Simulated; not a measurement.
# Mn2Cl4, LDA +U: a self-consistent calculation at fixed positions

Program: an electronic-structure code (development build), plane waves with its own PAW datasets. The cell is a known structure type with other elements put in, at an estimated volume. It was generated, and needn't be a real material.

## Input

Lengths are in Å, energies in eV and positions fractional. Keys for the starting density, mixing and convergence are left out.

```yaml
crystal:
  lattice:
    - [6.02229158, 0.0, 0.0]
    - [0.0, 6.02229158, 0.0]
    - [0.0, 0.0, 3.95876347]
  atoms:
    - { symbol: Mn, position: [0.0, 0.0, 0.0], spin: 5.0 }
    - { symbol: Mn, position: [0.5, 0.5, 0.5], spin: -5.0 }
    - { symbol: Cl, position: [0.304, 0.304, 0.0] }
    - { symbol: Cl, position: [0.696, 0.696, 0.0] }
    - { symbol: Cl, position: [0.804, 0.196, 0.5] }
    - { symbol: Cl, position: [0.196, 0.804, 0.5] }
kpoints:
  mp_grid: { grid: [3, 3, 5], shift: [0.5, 0.5, 0.0] }
magnetization:
  spin_polarized: true
scf:
  occupations: { method: fermi_dirac }
hamiltonian:
  pseudopotentials: { kind: paw }
  xc: lda
  hubbard:
    projectors: all-electron-ortho-atomic
    sites: [{ species: Mn, l: d, u_eff: 2.2 }]
basis:
  ecutwfc: 420
```

## Result

- Free energy: -11862.5820 eV per cell, -1977.0970 eV per atom (its zero depends on the PAW datasets)
- Energy extrapolated to zero smearing: -11862.5820 eV per cell
- Valence electrons: 58
- k-points at the start of the run: 12
- Spin: collinear
- Total spin moment of the cell: about 0.0 μB

Electrons near each atom are the smooth valence density's integral over a sphere (radii in Å: Mn 1.40, Cl 1.28). The spheres may overlap, only waves up to 11 Å⁻¹ are summed, and the values aren't ionic charges. The spin moments are the program's own, from other spheres that don't overlap.

| Atom | Electrons | Spin moment, μB |
|---|---|---|
| Mn 1 | 13.76 | 4.44 |
| Mn 2 | 13.76 | -4.44 |
| Cl 3 | 6.20 | -0.02 |
| Cl 4 | 6.20 | -0.02 |
| Cl 5 | 6.20 | 0.02 |
| Cl 6 | 6.20 | 0.02 |

Long-wave Fourier components of the smooth valence density, as its integral over the cell times exp(-iG·r), in electrons:

| h k l | d, Å | Re | Im |
|---|---|---|---|
| 1 1 0 | 4.258 | 26.1 | 0.00 |
| 1 -1 0 | 4.258 | 26.1 | 0.00 |
| 0 1 1 | 3.308 | 16.3 | 0.00 |
| 0 1 -1 | 3.308 | 16.3 | 0.00 |
| 1 0 1 | 3.308 | 16.3 | 0.00 |
| 1 0 -1 | 3.308 | 16.3 | 0.00 |
| 0 2 0 | 3.011 | 9.75 | 0.00 |
| 2 0 0 | 3.011 | 9.75 | 0.00 |
| 1 1 1 | 2.899 | -11.8 | 0.00 |
| 1 1 -1 | 2.899 | -11.8 | 0.00 |
| 1 -1 1 | 2.899 | 11.8 | 0.00 |
| 1 -1 -1 | 2.899 | 11.8 | 0.00 |
| 1 2 0 | 2.693 | 6.98 | 0.00 |
| 1 -2 0 | 2.693 | -6.98 | 0.00 |

This state isn't known to be the ground state.
